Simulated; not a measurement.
# TaP, PBE: a self-consistent calculation at fixed positions

Program: an electronic-structure code (development build), plane waves with its own PAW datasets. The cell is a known structure type with other elements put in, then strained and with its atoms displaced. It was generated, and needn't be a real material.

## Input

Lengths are in Å, energies in eV and positions fractional. Keys for the starting density, mixing and convergence are left out.

```yaml
crystal:
  lattice:
    - [-0.003626, 2.525154, 2.524822]
    - [2.512161, -0.004795, 2.525991]
    - [2.516728, 2.53089, -0.009361]
  atoms:
    - { symbol: Ta, position: [0.944711, 0.010727, 0.048471] }
    - { symbol: P, position: [0.506386, 0.47662, 0.504976] }
kpoints:
  mp_grid: { grid: [6, 6, 6], shift: [0.0, 0.0, 0.0] }
magnetization:
  spin_polarized: false
scf:
  occupations: { method: tetrahedron }
  lower_state_search: "off"
hamiltonian:
  pseudopotentials: { kind: paw }
  xc: pbe
basis:
  ecutwfc: 420
```

## Result

- Free energy: -10688.5998 eV per cell, -5344.2999 eV per atom (its zero depends on the PAW datasets)
- Valence electrons: 18
- k-points at the start of the run: 112
- Spin: not polarised

Electrons near each atom are the smooth valence density's integral over a sphere (radii in Å: Ta 1.40, P 1.39). The spheres may overlap, only waves up to 11 Å⁻¹ are summed, and the values aren't ionic charges.

| Atom | Electrons |
|---|---|
| Ta 1 | 11.38 |
| P 2 | 5.21 |

Long-wave Fourier components of the smooth valence density, as the integral over the cell of the density times exp(-iG·r), in electrons:

| h k l | d, Å | Re | Im |
|---|---|---|---|
| 0 0 1 | 2.924 | 4.33 | -1.91 |
| 0 1 0 | 2.917 | 4.62 | -0.72 |
| 1 0 0 | 2.915 | 4.23 | 2.31 |
| 1 1 1 | 2.909 | 4.61 | -0.30 |
| 1 0 1 | 2.530 | 6.33 | 0.14 |
| 1 1 0 | 2.530 | 6.13 | 1.56 |
| 0 1 1 | 2.516 | 5.86 | -1.74 |
| 0 1 -1 | 1.793 | 2.69 | 0.64 |
| 1 0 -1 | 1.787 | 2.18 | 1.57 |
| 2 1 1 | 1.785 | 2.60 | 0.83 |
| 1 1 2 | 1.785 | 2.55 | -0.82 |
| 1 -1 0 | 1.784 | 2.47 | 1.01 |
| 1 2 1 | 1.781 | 2.65 | -0.21 |
| 1 1 -1 | 1.528 | 1.61 | 0.98 |

This state isn't known to be the ground state.
